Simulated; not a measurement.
# Au2Br6Cs2, a composed functional: a self-consistent calculation at fixed positions

Program: an electronic-structure code (development build), plane waves with its own PAW datasets. The cell is strained, with displaced atoms. It was generated, and needn't be a real material.

## Input

Lengths are in Å, energies in eV and positions fractional. Keys for the starting density, mixing and convergence are left out.

```yaml
crystal:
  lattice:
    - [-0.008666, 7.903904, 0.000404]
    - [7.8794, -0.008666, 0.010616]
    - [3.927631, 3.947325, -5.720288]
  atoms:
    - { symbol: Au, position: [0.00836, 0.02831, 0.980545] }
    - { symbol: Au, position: [0.47062, 0.467382, 0.010147] }
    - { symbol: Br, position: [0.194637, 0.225755, 0.998116] }
    - { symbol: Br, position: [0.206683, 0.755473, 0.045566] }
    - { symbol: Br, position: [0.775866, 0.793776, 0.99411] }
    - { symbol: Br, position: [0.790412, 0.246753, 0.982234] }
    - { symbol: Br, position: [0.737894, 0.703391, 0.561286] }
    - { symbol: Br, position: [0.294716, 0.286144, 0.421331] }
    - { symbol: Cs, position: [0.762928, 0.245049, 0.48974] }
    - { symbol: Cs, position: [0.233502, 0.747322, 0.522699] }
kpoints:
  mp_grid: { grid: [3, 3, 3], shift: [0.0, 0.5, 0.0] }
magnetization:
  spin_polarized: false
scf:
  occupations: { method: fermi_dirac }
  lower_state_search: "off"
hamiltonian:
  pseudopotentials: { kind: paw }
  xc: { exchange: slater, correlation: pbe }
basis:
  ecutwfc: 420
```

## Result

- Free energy: -52359.4078 eV per cell, -5235.9408 eV per atom (its zero depends on the PAW datasets)
- Energy extrapolated to zero smearing: -52359.4047 eV per cell
- Valence electrons: 98
- k-points at the start of the run: 14
- Spin: not polarised

Electrons near each atom are the smooth valence density's integral over a sphere (radii in Å: Au 1.40, Br 1.40, Cs 1.40). The spheres may overlap, only waves up to 11 Å⁻¹ are summed, and the values aren't ionic charges.

| Atom | Electrons |
|---|---|
| Au 1 | 17.98 |
| Au 2 | 17.74 |
| Br 3 | 6.24 |
| Br 4 | 5.94 |
| Br 5 | 5.99 |
| Br 6 | 6.03 |
| Br 7 | 5.97 |
| Br 8 | 6.09 |
| Cs 9 | 6.64 |
| Cs 10 | 6.64 |

Long-wave Fourier components of the smooth valence density, as its integral over the cell times exp(-iG·r), in electrons:

| h k l | d, Å | Re | Im |
|---|---|---|---|
| 1 0 0 | 6.505 | 5.37 | -3.40 |
| 1 0 1 | 6.505 | 0.65 | -0.46 |
| 0 1 0 | 6.499 | -0.11 | -6.56 |
| 0 1 1 | 6.483 | 1.42 | -3.76 |
| 0 0 1 | 5.726 | 31.7 | 0.23 |
| 1 -1 0 | 5.586 | 31.0 | 1.88 |
| 1 1 1 | 5.574 | 31.0 | 1.91 |
| 1 -1 1 | 4.002 | 29.6 | 4.48 |
| 1 1 0 | 3.998 | 29.1 | 2.81 |
| 1 -1 -1 | 3.995 | 30.5 | 2.71 |
| 1 1 2 | 3.990 | 29.9 | 1.14 |
| 2 0 1 | 3.952 | 29.8 | 2.14 |
| 0 2 1 | 3.940 | 28.5 | 4.21 |
| 0 1 -1 | 3.439 | 5.53 | -7.55 |

This state isn't known to be the ground state.
